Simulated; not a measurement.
# NiO2Ag2, r2SCAN: a self-consistent calculation at fixed positions

Program: an electronic-structure code (development build), plane waves with its own PAW datasets. The cell is strained, with displaced atoms. It was generated, and needn't be a real material.

## Input

Lengths are in Å, energies in eV and positions fractional. Keys for the starting density, mixing and convergence are left out.

```yaml
crystal:
  lattice:
    - [-0.012368, 3.003948, 0.001614]
    - [2.607893, -1.512685, 0.006377]
    - [-0.896267, 1.501098, -8.315614]
  atoms:
    - { symbol: Ni, position: [0.000522, 0.014745, 0.001168] }
    - { symbol: O, position: [0.396628, 0.663392, 0.879509] }
    - { symbol: O, position: [0.610334, 0.351446, 0.12492] }
    - { symbol: Ag, position: [0.797501, 0.228639, 0.635925] }
    - { symbol: Ag, position: [0.223042, 0.788363, 0.361838] }
kpoints:
  mp_grid: { grid: [7, 7, 2], shift: [0.5, 0.5, 0.0] }
magnetization:
  spin_polarized: true
scf:
  occupations: { method: fermi_dirac, width: 0.0426 }
hamiltonian:
  pseudopotentials: { kind: paw }
  xc: r2scan
basis:
  ecutwfc: 500
```

## Result

- Free energy: -22187.9357 eV per cell, -4437.5871 eV per atom (its zero depends on the PAW datasets)
- Energy extrapolated to zero smearing: -22187.9306 eV per cell
- Valence electrons: 68
- k-points at the start of the run: 50
- Spin: collinear
- Total spin moment of the cell: about 0.9 μB

Electrons near each atom are the smooth valence density's integral over a sphere (radii in Å: Ni 1.38, O 0.95, Ag 1.40). The spheres may overlap, only waves up to 11 Å⁻¹ are summed, and the values aren't ionic charges. The spin moments are the program's own, from other spheres that don't overlap.

| Atom | Electrons | Spin moment, μB |
|---|---|---|
| Ni 1 | 17.96 | 0.96 |
| O 2 | 5.59 | -0.04 |
| O 3 | 5.60 | -0.04 |
| Ag 4 | 17.93 | 0.00 |
| Ag 5 | 17.93 | 0.00 |

Long-wave Fourier components of the smooth valence density, as the integral over the cell of the density times exp(-iG·r), in electrons:

| h k l | d, Å | Re | Im |
|---|---|---|---|
| 0 0 1 | 8.314 | 2.19 | -0.41 |
| 0 0 2 | 4.157 | 11.0 | -0.29 |
| 0 0 3 | 2.771 | 27.3 | 0.38 |
| 1 -1 1 | 2.597 | 12.8 | 0.93 |
| 0 1 0 | 2.586 | 12.2 | -1.17 |
| 1 0 0 | 2.579 | 11.4 | -0.24 |
| 1 -1 0 | 2.554 | -8.53 | 1.31 |
| 0 1 -1 | 2.550 | -5.43 | 0.06 |
| 1 0 1 | 2.536 | -8.21 | 1.03 |
| 1 -1 2 | 2.410 | 15.8 | 0.95 |
| 1 0 -1 | 2.397 | 16.7 | -0.76 |
| 0 1 1 | 2.396 | 17.5 | -1.35 |
| 0 1 -2 | 2.312 | 36.3 | -2.29 |
| 1 -1 -1 | 2.311 | 34.3 | 0.96 |

This state isn't known to be the ground state.
